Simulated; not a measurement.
# NiCl2, PBE: a self-consistent calculation at fixed positions

Program: an electronic-structure code (development build), plane waves with its own PAW datasets. The cell matches entry 2310380 of the Crystallography Open Database, at 1.036 times its volume per atom.

## Input

Lengths are in Å, energies in eV and positions fractional. Keys for the starting density, mixing and convergence are left out.

```yaml
crystal:
  lattice:
    - [3.524293, 0.0, 0.0]
    - [-1.762146, 3.052131, 0.0]
    - [0.0, -2.03475, 5.868762]
  atoms:
    - { symbol: Ni, position: [0.0, 0.0, 0.0] }
    - { symbol: Cl, position: [0.2551, 0.5102, 0.7653] }
    - { symbol: Cl, position: [0.7449, 0.4898, 0.2347] }
kpoints:
  mp_grid: { grid: [6, 6, 3], shift: [0.0, 0.5, 0.5] }
magnetization:
  spin_polarized: false
scf:
  occupations: { method: fermi_dirac }
  lower_state_search: "off"
hamiltonian:
  pseudopotentials: { kind: paw }
  xc: pbe
basis:
  ecutwfc: 420
```

## Result

- Free energy: -7999.9010 eV per cell, -2666.6337 eV per atom (its zero depends on the PAW datasets)
- Energy extrapolated to zero smearing: -7999.7872 eV per cell
- Valence electrons: 32
- k-points at the start of the run: 33
- Spin: not polarised

Electrons near each atom are the smooth valence density's integral over a sphere (radii in Å: Ni 1.38, Cl 1.28). The spheres may overlap, only waves up to 11 Å⁻¹ are summed, and the values aren't ionic charges.

| Atom | Electrons |
|---|---|
| Ni 1 | 17.27 |
| Cl 2 | 6.17 |
| Cl 3 | 6.17 |

Long-wave Fourier components of the smooth valence density, as its integral over the cell times exp(-iG·r), in electrons:

| h k l | d, Å | Re | Im |
|---|---|---|---|
| 0 0 1 | 5.869 | 17.5 | 0.00 |
| 0 1 -1 | 3.007 | 13.3 | 0.00 |
| 1 0 0 | 3.007 | 13.3 | 0.00 |
| 1 -1 0 | 3.007 | 13.3 | 0.00 |
| 0 0 2 | 2.934 | 6.84 | 0.00 |
| 0 1 0 | 2.884 | 6.73 | 0.00 |
| 1 0 -1 | 2.884 | 6.73 | 0.00 |
| 1 -1 1 | 2.884 | 6.73 | 0.00 |
| 0 1 -2 | 2.508 | 17.3 | 0.00 |
| 1 0 1 | 2.508 | 17.3 | 0.00 |
| 1 -1 -1 | 2.508 | 17.3 | 0.00 |
| 0 1 1 | 2.306 | 10.9 | 0.00 |
| 1 0 -2 | 2.306 | 10.9 | 0.00 |
| 1 -1 2 | 2.306 | 10.9 | 0.00 |

This state isn't known to be the ground state.
